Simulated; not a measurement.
# VAs2ZnO6, a composed functional: a self-consistent calculation at fixed positions

Program: an electronic-structure code (development build), plane waves with its own PAW datasets. The cell is a known structure type with other elements put in, at an estimated volume. It was generated, and needn't be a real material.

## Input

Lengths are in Å, energies in eV and positions fractional. Keys for the starting density, mixing and convergence are left out.

```yaml
crystal:
  lattice:
    - [0.0, 3.695231, 3.695231]
    - [3.695231, 0.0, 3.695231]
    - [3.695231, 3.695231, 0.0]
  atoms:
    - { symbol: V, position: [0.0, 0.0, 0.0] }
    - { symbol: As, position: [0.25, 0.25, 0.25] }
    - { symbol: As, position: [0.75, 0.75, 0.75] }
    - { symbol: Zn, position: [0.5, 0.5, 0.5] }
    - { symbol: O, position: [0.776, 0.224, 0.224] }
    - { symbol: O, position: [0.224, 0.776, 0.224] }
    - { symbol: O, position: [0.224, 0.776, 0.776] }
    - { symbol: O, position: [0.776, 0.224, 0.776] }
    - { symbol: O, position: [0.224, 0.224, 0.776] }
    - { symbol: O, position: [0.776, 0.776, 0.224] }
kpoints:
  mp_grid: { grid: [4, 4, 4], shift: [0.0, 0.0, 0.0] }
magnetization:
  spin_polarized: false
scf:
  occupations: { method: gaussian, width: 0.0198 }
  lower_state_search: "off"
hamiltonian:
  pseudopotentials: { kind: paw }
  xc: { exchange: { b88: 0.79, pbe: 0.21 }, correlation: lyp }
total_charge: -1
basis:
  ecutwfc: 420
```

## Result

- Free energy: -19363.2572 eV per cell, -1936.3257 eV per atom (its zero depends on the PAW datasets)
- Energy extrapolated to zero smearing: -19363.2564 eV per cell
- Valence electrons: 92
- k-points at the start of the run: 8
- Spin: not polarised

Electrons near each atom are the smooth valence density's integral over a sphere (radii in Å: V 1.40, As 1.40, Zn 1.40, O 0.95). The spheres may overlap, only waves up to 11 Å⁻¹ are summed, and the values aren't ionic charges.

| Atom | Electrons |
|---|---|
| V 1 | 18.07 |
| As 2 | 13.51 |
| As 3 | 13.51 |
| Zn 4 | 11.95 |
| O 5 | 5.87 |
| O 6 | 5.87 |
| O 7 | 5.87 |
| O 8 | 5.87 |
| O 9 | 5.87 |
| O 10 | 5.87 |

Long-wave Fourier components of the smooth valence density, as its integral over the cell times exp(-iG·r), in electrons:

| h k l | d, Å | Re | Im |
|---|---|---|---|
| 0 0 1 | 4.267 | 5.34 | 0.00 |
| 0 1 0 | 4.267 | 5.34 | 0.00 |
| 1 0 0 | 4.267 | 5.34 | 0.00 |
| 1 1 1 | 4.267 | 5.34 | 0.00 |
| 0 1 1 | 3.695 | 6.95 | 0.00 |
| 1 0 1 | 3.695 | 6.95 | 0.00 |
| 1 1 0 | 3.695 | 6.95 | 0.00 |
| 0 1 -1 | 2.613 | 26.0 | 0.00 |
| 1 0 -1 | 2.613 | 26.0 | 0.00 |
| 1 1 2 | 2.613 | 26.0 | 0.00 |
| 1 -1 0 | 2.613 | 26.0 | 0.00 |
| 1 2 1 | 2.613 | 26.0 | 0.00 |
| 2 1 1 | 2.613 | 26.0 | 0.00 |
| 0 1 2 | 2.228 | -1.62 | 0.00 |

This state isn't known to be the ground state.
